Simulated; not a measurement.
# Y4Ge4Mg2, a composed functional: a self-consistent calculation at fixed positions

Program: an electronic-structure code (development build), plane waves with its own PAW datasets. The cell is a known structure type with other elements put in, at an estimated volume. It was generated, and needn't be a real material.

## Input

Lengths are in Å, energies in eV and positions fractional. Keys for the starting density, mixing and convergence are left out.

```yaml
crystal:
  lattice:
    - [7.212542, 0.0, 0.0]
    - [0.0, 7.212542, 0.0]
    - [0.0, 0.0, 4.24802]
  atoms:
    - { symbol: "Y", position: [0.17829, 0.67829, 0.5] }
    - { symbol: "Y", position: [0.32171, 0.17829, 0.5] }
    - { symbol: "Y", position: [0.82171, 0.32171, 0.5] }
    - { symbol: "Y", position: [0.67829, 0.82171, 0.5] }
    - { symbol: Ge, position: [0.37965, 0.87966, 0.0] }
    - { symbol: Ge, position: [0.12034, 0.37965, 0.0] }
    - { symbol: Ge, position: [0.62035, 0.12034, 0.0] }
    - { symbol: Ge, position: [0.87966, 0.62035, 0.0] }
    - { symbol: Mg, position: [0.0, 0.0, 0.0] }
    - { symbol: Mg, position: [0.5, 0.5, 0.0] }
kpoints:
  mp_grid: { grid: [3, 3, 4], shift: [0.0, 0.0, 0.0] }
magnetization:
  spin_polarized: false
scf:
  occupations: { method: cold, width: 0.0185 }
  lower_state_search: "off"
hamiltonian:
  pseudopotentials: { kind: paw }
  xc: { exchange: { rpw86: 0.3, slater: 0.7 }, correlation: pbe }
basis:
  ecutwfc: 420
```

## Result

- Free energy: -35739.5261 eV per cell, -3573.9526 eV per atom (its zero depends on the PAW datasets)
- Energy extrapolated to zero smearing: -35739.5261 eV per cell
- Valence electrons: 120
- k-points at the start of the run: 9
- Spin: not polarised

Electrons near each atom are the smooth valence density's integral over a sphere (radii in Å: Y 1.40, Ge 1.40, Mg 1.40). The spheres may overlap, only waves up to 11 Å⁻¹ are summed, and the values aren't ionic charges.

| Atom | Electrons |
|---|---|
| Y 1 | 8.90 |
| Y 2 | 8.90 |
| Y 3 | 8.90 |
| Y 4 | 8.90 |
| Ge 5 | 13.12 |
| Ge 6 | 13.12 |
| Ge 7 | 13.12 |
| Ge 8 | 13.12 |
| Mg 9 | 8.89 |
| Mg 10 | 8.89 |

Long-wave Fourier components of the smooth valence density, as its integral over the cell times exp(-iG·r), in electrons:

| h k l | d, Å | Re | Im |
|---|---|---|---|
| 1 1 0 | 5.100 | -14.6 | 0.00 |
| 1 -1 0 | 5.100 | -14.6 | 0.00 |
| 0 0 1 | 4.248 | 32.8 | 0.00 |
| 0 2 0 | 3.606 | 2.15 | 0.00 |
| 2 0 0 | 3.606 | 2.15 | 0.00 |
| 1 1 1 | 3.264 | -2.45 | 0.00 |
| 1 1 -1 | 3.264 | -2.45 | 0.00 |
| 1 -1 1 | 3.264 | -2.45 | 0.00 |
| 1 -1 -1 | 3.264 | -2.45 | 0.00 |
| 1 2 0 | 3.225 | 11.9 | 0.00 |
| 1 -2 0 | 3.225 | -11.9 | 0.00 |
| 2 1 0 | 3.225 | -11.9 | 0.00 |
| 2 -1 0 | 3.225 | 11.9 | 0.00 |
| 0 2 1 | 2.749 | 27.3 | 0.00 |

This state isn't known to be the ground state.
